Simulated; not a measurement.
# Sb3CuHf2, a composed functional: a self-consistent calculation at fixed positions

Program: an electronic-structure code (development build), plane waves with its own PAW datasets. The cell matches entry 1526691 of the Crystallography Open Database, at 1.010 times its volume per atom.

## Input

Lengths are in Å, energies in eV and positions fractional. Keys for the starting density, mixing and convergence are left out.

```yaml
crystal:
  lattice:
    - [3.934994, 0.0, 0.0]
    - [0.0, 3.934994, 0.0]
    - [0.0, 0.0, 8.624055]
  atoms:
    - { symbol: Sb, position: [0.5, 0.5, 0.0] }
    - { symbol: Cu, position: [0.0, 0.0, 0.0] }
    - { symbol: Hf, position: [0.0, 0.5, 0.734] }
    - { symbol: Hf, position: [0.5, 0.0, 0.266] }
    - { symbol: Sb, position: [0.0, 0.5, 0.382] }
    - { symbol: Sb, position: [0.5, 0.0, 0.618] }
kpoints:
  mp_grid: { grid: [3, 3, 1], shift: [0, 0, 0] }
magnetization:
  spin_polarized: false
scf:
  occupations: { method: fermi_dirac }
hamiltonian:
  pseudopotentials: { kind: paw }
  xc:
    exchange: pbe
    correlation: pbe
    exx: { coeff: 0.452, omega: 0.295 }
basis:
  ecutwfc: 420
```

## Result

The hybrid ran on the mesh above. Its free energy and density were then corrected to a 5×5×2 mesh, by adding the change that a PBE run showed between the two meshes.

- Free energy: -57547.0962 eV per cell, -9591.1827 eV per atom (its zero depends on the PAW datasets)
- Valence electrons: 116
- k-points at the start of the run: 3
- Spin: not polarised

Electrons near each atom are the smooth valence density's integral over a sphere (radii in Å: Sb 1.40, Cu 1.40, Hf 1.40). The spheres may overlap, only waves up to 11 Å⁻¹ are summed, and the values aren't ionic charges.

| Atom | Electrons |
|---|---|
| Sb 1 | 13.23 |
| Cu 2 | 18.50 |
| Hf 3 | 23.82 |
| Hf 4 | 23.82 |
| Sb 5 | 13.25 |
| Sb 6 | 13.25 |

Long-wave Fourier components of the smooth valence density, as its integral over the cell times exp(-iG·r), in electrons:

| h k l | d, Å | Re | Im |
|---|---|---|---|
| 0 0 1 | 8.624 | 6.78 | 0.00 |
| 0 0 2 | 4.312 | -11.0 | 0.00 |
| 0 1 0 | 3.935 | 5.31 | 0.00 |
| 1 0 0 | 3.935 | 5.31 | 0.00 |
| 0 1 1 | 3.580 | 5.52 | -24.4 |
| 0 1 -1 | 3.580 | 5.52 | 24.4 |
| 1 0 1 | 3.580 | 5.52 | 24.4 |
| 1 0 -1 | 3.580 | 5.52 | -24.4 |
| 0 1 2 | 2.907 | 5.83 | -10.5 |
| 0 1 -2 | 2.907 | 5.83 | 10.5 |
| 1 0 2 | 2.907 | 5.83 | 10.5 |
| 1 0 -2 | 2.907 | 5.83 | -10.5 |
| 0 0 3 | 2.875 | 43.4 | 0.00 |
| 1 1 0 | 2.783 | -26.9 | 0.00 |

This state isn't known to be the ground state.
